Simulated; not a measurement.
# Cr4B2Pr2Si4Au4, PBE: a self-consistent calculation at fixed positions

Program: an electronic-structure code (development build), plane waves with its own PAW datasets. The cell is a stack of two films. It was generated, and needn't be a real material.

## Input

Lengths are in Å, energies in eV and positions fractional. Keys for the starting density, mixing and convergence are left out.

```yaml
crystal:
  lattice:
    - [4.269834, -0.018971, -0.021233]
    - [0.564849, -4.300748, 0.000322]
    - [-0.070956, -0.010327, 14.35126]
  atoms:
    - { symbol: Cr, position: [0.403846, 0.271168, 0.161376] }
    - { symbol: Cr, position: [0.249911, 0.778028, 0.040363] }
    - { symbol: Cr, position: [0.849566, 0.371537, 0.078696] }
    - { symbol: Cr, position: [0.989763, 0.88961, 0.20043] }
    - { symbol: B, position: [0.520453, 0.68776, 0.164837] }
    - { symbol: B, position: [0.719742, 0.902826, 0.055997] }
    - { symbol: Pr, position: [0.309314, 0.692244, 0.3705] }
    - { symbol: Pr, position: [0.867997, 0.152224, 0.741361] }
    - { symbol: Si, position: [0.82318, 0.224505, 0.450175] }
    - { symbol: Si, position: [0.365098, 0.666178, 0.824415] }
    - { symbol: Si, position: [0.822023, 0.206601, 0.290086] }
    - { symbol: Si, position: [0.315023, 0.673608, 0.651904] }
    - { symbol: Au, position: [0.83439, 0.712268, 0.557378] }
    - { symbol: Au, position: [0.328555, 0.218491, 0.927832] }
    - { symbol: Au, position: [0.364446, 0.192017, 0.562605] }
    - { symbol: Au, position: [0.779494, 0.699961, 0.924713] }
kpoints:
  mp_grid: { grid: [4, 4, 2], shift: [0.0, 0.5, 0.5] }
magnetization:
  spin_polarized: false
scf:
  occupations: { method: fermi_dirac }
  lower_state_search: "off"
hamiltonian:
  pseudopotentials: { kind: paw }
  xc: pbe
basis:
  ecutwfc: 420
```

## Result

- Free energy: -82831.9387 eV per cell, -5176.9962 eV per atom (its zero depends on the PAW datasets)
- Energy extrapolated to zero smearing: -82831.3694 eV per cell
- Valence electrons: 180
- k-points at the start of the run: 16
- Spin: not polarised

Electrons near each atom are the smooth valence density's integral over a sphere (radii in Å: Cr 1.40, B 1.15, Pr 1.40, Si 1.40, Au 1.40). The spheres may overlap, only waves up to 11 Å⁻¹ are summed, and the values aren't ionic charges.

| Atom | Electrons |
|---|---|
| Cr 1 | 13.71 |
| Cr 2 | 13.75 |
| Cr 3 | 13.67 |
| Cr 4 | 13.90 |
| B 5 | 3.00 |
| B 6 | 3.07 |
| Pr 7 | 10.42 |
| Pr 8 | 10.39 |
| Si 9 | 3.47 |
| Si 10 | 3.63 |
| Si 11 | 4.01 |
| Si 12 | 3.60 |
| Au 13 | 18.02 |
| Au 14 | 17.97 |
| Au 15 | 18.02 |
| Au 16 | 18.24 |

Long-wave Fourier components of the smooth valence density, as its integral over the cell times exp(-iG·r), in electrons:

| h k l | d, Å | Re | Im |
|---|---|---|---|
| 0 0 1 | 14.351 | 25.5 | -2.92 |
| 0 0 2 | 7.175 | 34.2 | -23.5 |
| 0 0 3 | 4.784 | -11.9 | 27.9 |
| 0 1 0 | 4.298 | 3.16 | 2.69 |
| 1 0 0 | 4.231 | 1.92 | -3.73 |
| 0 1 1 | 4.119 | 1.27 | -1.32 |
| 0 1 -1 | 4.116 | -8.42 | -2.60 |
| 1 0 -1 | 4.069 | 11.0 | 1.03 |
| 1 0 1 | 4.047 | -7.76 | -3.98 |
| 0 1 2 | 3.690 | -20.4 | 4.59 |
| 0 1 -2 | 3.685 | -0.01 | 12.2 |
| 1 0 -2 | 3.661 | -10.8 | 2.66 |
| 1 0 2 | 3.629 | -5.63 | -8.35 |
| 0 0 4 | 3.588 | -8.66 | -1.19 |

This state isn't known to be the ground state.
